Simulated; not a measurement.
# NiOs3N, r2SCAN +U with spin-orbit coupling: a self-consistent calculation at fixed positions

Program: an electronic-structure code (development build), plane waves with its own PAW datasets. The cell is a known structure type with other elements put in, at an estimated volume. It was generated, and needn't be a real material.

## Input

Lengths are in Å, energies in eV and positions fractional. Keys for the starting density, mixing and convergence are left out.

```yaml
crystal:
  lattice:
    - [3.879091, 0.0, 0.0]
    - [0.0, 3.879091, 0.0]
    - [0.0, 0.0, 3.879091]
  atoms:
    - { symbol: Ni, position: [0.0, 0.0, 0.0], spin: 2, spin_axis: [0.30278, -0.59477, 0.7447] }
    - { symbol: Os, position: [0.0, 0.5, 0.5], spin: 2, spin_axis: [0.30278, -0.59477, 0.7447] }
    - { symbol: Os, position: [0.5, 0.0, 0.5], spin: 2, spin_axis: [0.30278, -0.59477, 0.7447] }
    - { symbol: Os, position: [0.5, 0.5, 0.0], spin: 2, spin_axis: [0.30278, -0.59477, 0.7447] }
    - { symbol: "N", position: [0.5, 0.5, 0.5] }
kpoints:
  mp_grid: { grid: [5, 5, 5], shift: [0.5, 0.5, 0.5] }
magnetization:
  noncollinear: true
  spin_orbit: true
scf:
  occupations: { method: methfessel_paxton, width: 0.0123 }
hamiltonian:
  pseudopotentials: { kind: paw_fr }
  xc: r2scan
  hubbard:
    projectors: all-electron-ortho-atomic
    sites: [{ species: Os, l: d, u_eff: 2.29 }]
basis:
  ecutwfc: 500
```

## Result

- Free energy: -40336.3164 eV per cell, -8067.2633 eV per atom (its zero depends on the PAW datasets)
- Energy extrapolated to zero smearing: -40336.3164 eV per cell
- Valence electrons: 71
- k-points at the start of the run: 63
- Spin: spinor wavefunctions
- Total spin moment of the cell: about (0.7, -1.4, 1.7) μB

Electrons near each atom are the smooth valence density's integral over a sphere (radii in Å: Ni 1.38, Os 1.40, N 1.02). The spheres may overlap, only waves up to 11 Å⁻¹ are summed, and the values aren't ionic charges. The spin moments are the program's own, under a smooth weight round each atom that overlaps its neighbours', so an atom can show some of a neighbour's spin and they needn't add up to the total.

| Atom | Electrons | Spin moment (x, y, z), μB |
|---|---|---|
| Ni 1 | 17.82 | 0.26, -0.52, 0.65 |
| Os 2 | 15.52 | 0.13, -0.25, 0.31 |
| Os 3 | 15.52 | 0.13, -0.25, 0.31 |
| Os 4 | 15.52 | 0.13, -0.25, 0.32 |
| N 5 | 5.80 | 0.05, -0.09, 0.11 |

Eigenvalues of the Hubbard occupation matrices (spin and orbital together):

- Os 2 5d: 0.53 0.59 0.61 0.64 0.66 0.72 0.73 0.76 0.81 0.94
- Os 3 5d: 0.54 0.59 0.61 0.63 0.67 0.71 0.73 0.76 0.80 0.94
- Os 4 5d: 0.54 0.59 0.61 0.63 0.67 0.71 0.73 0.76 0.80 0.94

Long-wave Fourier components of the smooth valence density, as its integral over the cell times exp(-iG·r), in electrons:

| h k l | d, Å | Re | Im |
|---|---|---|---|
| 0 0 1 | 3.879 | 0.12 | 0.00 |
| 0 1 0 | 3.879 | 0.12 | 0.00 |
| 1 0 0 | 3.879 | 0.12 | 0.00 |
| 0 1 1 | 2.743 | 7.69 | 0.00 |
| 0 1 -1 | 2.743 | 7.69 | 0.00 |
| 1 0 1 | 2.743 | 7.69 | 0.00 |
| 1 0 -1 | 2.743 | 7.69 | 0.00 |
| 1 1 0 | 2.743 | 7.69 | 0.00 |
| 1 -1 0 | 2.743 | 7.69 | 0.00 |
| 1 1 1 | 2.240 | 27.6 | 0.00 |
| 1 1 -1 | 2.240 | 27.6 | 0.00 |
| 1 -1 1 | 2.240 | 27.6 | 0.00 |
| 1 -1 -1 | 2.240 | 27.6 | 0.00 |
| 0 0 2 | 1.940 | 26.7 | 0.00 |

This state isn't known to be the ground state.
